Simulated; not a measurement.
# Yb4Ge4Ir2, PBE: a self-consistent calculation at fixed positions

Program: an electronic-structure code (development build), plane waves with its own PAW datasets. The cell is strained, with displaced atoms. It was generated, and needn't be a real material.

## Input

Lengths are in Å, energies in eV and positions fractional. Keys for the starting density, mixing and convergence are left out.

```yaml
crystal:
  lattice:
    - [0.00995, 4.341039, 0.00135]
    - [5.293599, -2.158434, 0.005638]
    - [-0.630834, 2.16621, -9.239423]
  atoms:
    - { symbol: Yb, position: [0.229924, 0.270243, 0.881272] }
    - { symbol: Yb, position: [0.782387, 0.746033, 0.120928] }
    - { symbol: Ge, position: [0.328689, 0.274024, 0.568258] }
    - { symbol: Ge, position: [0.603482, 0.748778, 0.452635] }
    - { symbol: Ge, position: [0.453808, 0.866846, 0.895608] }
    - { symbol: Ge, position: [0.5655, 0.172126, 0.102089] }
    - { symbol: Ir, position: [0.235279, 0.880205, 0.331611] }
    - { symbol: Ir, position: [0.735053, 0.099609, 0.648279] }
    - { symbol: Yb, position: [0.047665, 0.695828, 0.662041] }
    - { symbol: Yb, position: [0.011058, 0.3294, 0.327516] }
kpoints:
  mp_grid: { grid: [5, 4, 2], shift: [0.0, 0.5, 0.0] }
magnetization:
  spin_polarized: false
scf:
  occupations: { method: fermi_dirac }
  lower_state_search: "off"
hamiltonian:
  pseudopotentials: { kind: paw }
  xc: pbe
basis:
  ecutwfc: 420
```

## Result

- Free energy: -96237.4665 eV per cell, -9623.7467 eV per atom (its zero depends on the PAW datasets)
- Energy extrapolated to zero smearing: -96237.1898 eV per cell
- Valence electrons: 186
- k-points at the start of the run: 20
- Spin: not polarised

Electrons near each atom are the smooth valence density's integral over a sphere (radii in Å: Yb 1.40, Ge 1.40, Ir 1.40). The spheres may overlap, only waves up to 11 Å⁻¹ are summed, and the values aren't ionic charges.

| Atom | Electrons |
|---|---|
| Yb 1 | 22.06 |
| Yb 2 | 22.08 |
| Ge 3 | 13.17 |
| Ge 4 | 13.20 |
| Ge 5 | 13.08 |
| Ge 6 | 13.09 |
| Ir 7 | 15.97 |
| Ir 8 | 16.09 |
| Yb 9 | 22.11 |
| Yb 10 | 22.06 |

Long-wave Fourier components of the smooth valence density, as its integral over the cell times exp(-iG·r), in electrons:

| h k l | d, Å | Re | Im |
|---|---|---|---|
| 0 0 1 | 9.239 | -10.4 | -0.29 |
| 0 1 0 | 5.286 | 14.0 | 1.36 |
| 0 1 -1 | 4.733 | -0.10 | -6.08 |
| 0 0 2 | 4.620 | -4.80 | -4.99 |
| 0 1 1 | 4.456 | 13.4 | -1.23 |
| 1 0 0 | 3.952 | 8.09 | -8.95 |
| 1 -1 1 | 3.939 | 16.7 | -7.48 |
| 1 0 1 | 3.908 | 1.89 | 1.12 |
| 1 -1 0 | 3.897 | 0.64 | 5.90 |
| 0 1 -2 | 3.605 | -18.0 | 1.99 |
| 1 0 -1 | 3.410 | -34.3 | 9.02 |
| 1 -1 2 | 3.401 | -13.4 | 3.51 |
| 0 1 2 | 3.364 | 22.2 | -2.07 |
| 1 0 2 | 3.327 | 14.7 | 3.33 |

This state isn't known to be the ground state.
